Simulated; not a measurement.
# Sr2SbMnO6, RPBE: a self-consistent calculation at fixed positions

Program: an electronic-structure code (development build), plane waves with its own PAW datasets. The cell is disordered. It was generated, and needn't be a real material.

## Input

Lengths are in Å, energies in eV and positions fractional. Keys for the starting density, mixing and convergence are left out.

```yaml
crystal:
  lattice:
    - [5.388983, 0.344299, 0.325814]
    - [0.652335, 5.047088, 0.37576]
    - [0.01019, 0.73504, 4.949924]
  atoms:
    - { symbol: Sr, position: [0.497247, 0.711324, 0.657505] }
    - { symbol: Sr, position: [0.061042, 0.417408, 0.966359] }
    - { symbol: Sb, position: [0.116673, 0.190793, 0.509434] }
    - { symbol: Mn, position: [0.831827, 0.978711, 0.880255] }
    - { symbol: O, position: [0.488731, 0.130129, 0.067594] }
    - { symbol: O, position: [0.081868, 0.887816, 0.292083] }
    - { symbol: O, position: [0.487828, 0.261997, 0.54736] }
    - { symbol: O, position: [0.850278, 0.60016, 0.350236] }
    - { symbol: O, position: [0.763707, 0.95092, 0.305106] }
    - { symbol: O, position: [0.724171, 0.285783, 0.309726] }
kpoints:
  mp_grid: { grid: [4, 4, 4], shift: [0.5, 0.0, 0.0] }
magnetization:
  spin_polarized: false
scf:
  occupations: { method: methfessel_paxton, width: 0.0364 }
  lower_state_search: "off"
hamiltonian:
  pseudopotentials: { kind: paw }
  xc: rpbe
basis:
  ecutwfc: 420
```

## Result

- Free energy: -20894.0338 eV per cell, -2089.4034 eV per atom (its zero depends on the PAW datasets)
- Energy extrapolated to zero smearing: -20894.0337 eV per cell
- Valence electrons: 86
- k-points at the start of the run: 32
- Spin: not polarised

Electrons near each atom are the smooth valence density's integral over a sphere (radii in Å: Sr 1.40, Sb 1.40, Mn 1.40, O 0.95). The spheres may overlap, only waves up to 11 Å⁻¹ are summed, and the values aren't ionic charges.

| Atom | Electrons |
|---|---|
| Sr 1 | 8.20 |
| Sr 2 | 8.40 |
| Sb 3 | 13.48 |
| Mn 4 | 14.51 |
| O 5 | 5.49 |
| O 6 | 5.54 |
| O 7 | 5.57 |
| O 8 | 5.58 |
| O 9 | 5.53 |
| O 10 | 5.52 |

Long-wave Fourier components of the smooth valence density, as the integral over the cell of the density times exp(-iG·r), in electrons:

| h k l | d, Å | Re | Im |
|---|---|---|---|
| 1 0 0 | 5.304 | 11.7 | 11.9 |
| 0 1 0 | 4.895 | 16.1 | -12.3 |
| 0 0 1 | 4.881 | -7.87 | -3.08 |
| 1 1 0 | 3.981 | -3.70 | 6.58 |
| 0 1 1 | 3.886 | 1.92 | 5.67 |
| 1 0 1 | 3.646 | 6.10 | 2.44 |
| 1 0 -1 | 3.540 | -1.29 | 11.6 |
| 1 1 1 | 3.424 | -1.18 | 16.4 |
| 1 -1 0 | 3.306 | 9.99 | 7.10 |
| 0 1 -1 | 3.143 | 6.21 | 3.45 |
| 1 -1 -1 | 2.908 | 6.48 | -0.23 |
| 1 1 -1 | 2.830 | -2.70 | 14.2 |
| 2 0 0 | 2.652 | 4.05 | -1.31 |
| 1 -1 1 | 2.594 | -22.0 | 12.9 |

This state isn't known to be the ground state. Spin polarisation was switched off, and a magnetic state may lie much lower.
